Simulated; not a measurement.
# Ca2Si4Rh4, HSE06: a self-consistent calculation at fixed positions

Program: an electronic-structure code (development build), plane waves with its own PAW datasets. The cell is a known structure type with other elements put in, at an estimated volume. It was generated, and needn't be a real material.

## Input

Lengths are in Å, energies in eV and positions fractional. Keys for the starting density, mixing and convergence are left out.

```yaml
crystal:
  lattice:
    - [0.0, 5.047955, 3.186112]
    - [0.0, -5.047955, 3.186112]
    - [5.794222, 0.0, -3.186112]
  atoms:
    - { symbol: Ca, position: [0.0, 0.0, 0.0] }
    - { symbol: Ca, position: [0.75, 0.25, 0.5] }
    - { symbol: Si, position: [0.3245, 0.6755, 0.0] }
    - { symbol: Si, position: [0.6755, 0.3245, 0.0] }
    - { symbol: Si, position: [0.4255, 0.5745, 0.5] }
    - { symbol: Si, position: [0.0745, 0.9255, 0.5] }
    - { symbol: Rh, position: [0.3707, 0.3707, 0.7414] }
    - { symbol: Rh, position: [0.6293, 0.6293, 0.2586] }
    - { symbol: Rh, position: [0.3793, 0.8793, 0.7586] }
    - { symbol: Rh, position: [0.1207, 0.6207, 0.2414] }
kpoints:
  mp_grid: { grid: [2, 2, 2], shift: [0, 0, 0] }
magnetization:
  spin_polarized: false
scf:
  occupations: { method: fermi_dirac, width: 0.0218 }
hamiltonian:
  pseudopotentials: { kind: paw }
  xc: hse06
basis:
  ecutwfc: 420
```

## Result

The hybrid ran on the mesh above. Its free energy and density were then corrected to a 4×4×3 mesh, by adding the change that a PBE run showed between the two meshes.

- Free energy: -31808.8675 eV per cell, -3180.8868 eV per atom (its zero depends on the PAW datasets)
- Valence electrons: 104
- k-points at the start of the run: 5
- Spin: not polarised

Electrons near each atom are the smooth valence density's integral over a sphere (radii in Å: Ca 1.40, Si 1.40, Rh 1.40). The spheres may overlap, only waves up to 11 Å⁻¹ are summed, and the values aren't ionic charges.

| Atom | Electrons |
|---|---|
| Ca 1 | 8.32 |
| Ca 2 | 8.32 |
| Si 3 | 4.00 |
| Si 4 | 4.00 |
| Si 5 | 4.00 |
| Si 6 | 4.00 |
| Rh 7 | 16.77 |
| Rh 8 | 16.77 |
| Rh 9 | 16.77 |
| Rh 10 | 16.77 |

Long-wave Fourier components of the smooth valence density, as its integral over the cell times exp(-iG·r), in electrons:

| h k l | d, Å | Re | Im |
|---|---|---|---|
| 0 1 0 | 4.886 | -14.2 | 14.2 |
| 0 1 -1 | 4.886 | -14.2 | -14.2 |
| 1 0 0 | 4.886 | -14.2 | -14.2 |
| 1 0 -1 | 4.886 | -14.2 | 14.2 |
| 1 -1 1 | 3.806 | 6.09 | 0.00 |
| 1 -1 -1 | 3.806 | 6.09 | 0.00 |
| 0 1 1 | 3.139 | 21.8 | 21.8 |
| 0 1 -2 | 3.139 | 21.8 | -21.8 |
| 1 0 1 | 3.139 | 21.8 | -21.8 |
| 1 0 -2 | 3.139 | 21.8 | 21.8 |
| 0 0 2 | 2.897 | -26.7 | 0.00 |
| 1 -2 0 | 2.882 | -7.15 | 7.15 |
| 1 -2 1 | 2.882 | -7.15 | -7.15 |
| 2 -1 0 | 2.882 | -7.15 | 7.15 |

This state isn't known to be the ground state.
